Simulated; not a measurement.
# Tl3Y, a composed functional: a self-consistent calculation at fixed positions

Program: an electronic-structure code (development build), plane waves with its own PAW datasets. The cell matches entry 1540877 of the Crystallography Open Database, at 1.034 times its volume per atom.

## Input

Lengths are in Å, energies in eV and positions fractional. Keys for the starting density, mixing and convergence are left out.

```yaml
crystal:
  lattice:
    - [4.73808307, 0.0, 0.0]
    - [0.0, 4.73808307, 0.0]
    - [0.0, 0.0, 4.73808307]
  atoms:
    - { symbol: Tl, position: [0.0, 0.5, 0.5] }
    - { symbol: Tl, position: [0.5, 0.0, 0.5] }
    - { symbol: Tl, position: [0.5, 0.5, 0.0] }
    - { symbol: "Y", position: [0.0, 0.0, 0.0] }
kpoints:
  mp_grid: { grid: [2, 2, 2], shift: [0, 0, 0] }
magnetization:
  spin_polarized: false
scf:
  occupations: { method: fermi_dirac }
hamiltonian:
  pseudopotentials: { kind: paw }
  xc:
    exchange: pbe
    correlation: pbe
    exx: { coeff: 0.22, omega: 0.323 }
basis:
  ecutwfc: 420
```

## Result

The hybrid ran on the mesh above. Its free energy and density were then corrected to a 4×4×4 mesh, by adding the change that a PBE run showed between the two meshes.

- Free energy: -38193.6879 eV per cell, -9548.4220 eV per atom (its zero depends on the PAW datasets)
- Valence electrons: 50
- k-points at the start of the run: 4
- Spin: not polarised

Electrons near each atom are the smooth valence density's integral over a sphere (radii in Å: Tl 1.40, Y 1.40). The spheres may overlap, only waves up to 11 Å⁻¹ are summed, and the values aren't ionic charges.

| Atom | Electrons |
|---|---|
| Tl 1 | 11.33 |
| Tl 2 | 11.33 |
| Tl 3 | 11.33 |
| Y 4 | 8.77 |

Long-wave Fourier components of the smooth valence density, as its integral over the cell times exp(-iG·r), in electrons:

| h k l | d, Å | Re | Im |
|---|---|---|---|
| 0 0 1 | 4.738 | -2.12 | 0.00 |
| 0 1 0 | 4.738 | -2.12 | 0.00 |
| 1 0 0 | 4.738 | -2.12 | 0.00 |
| 0 1 1 | 3.350 | -1.98 | 0.00 |
| 0 1 -1 | 3.350 | -1.98 | 0.00 |
| 1 0 1 | 3.350 | -1.98 | 0.00 |
| 1 0 -1 | 3.350 | -1.98 | 0.00 |
| 1 1 0 | 3.350 | -1.98 | 0.00 |
| 1 -1 0 | 3.350 | -1.98 | 0.00 |
| 1 1 1 | 2.736 | 23.2 | 0.00 |
| 1 1 -1 | 2.736 | 23.2 | 0.00 |
| 1 -1 1 | 2.736 | 23.2 | 0.00 |
| 1 -1 -1 | 2.736 | 23.2 | 0.00 |
| 0 0 2 | 2.369 | 19.0 | 0.00 |

This state isn't known to be the ground state.
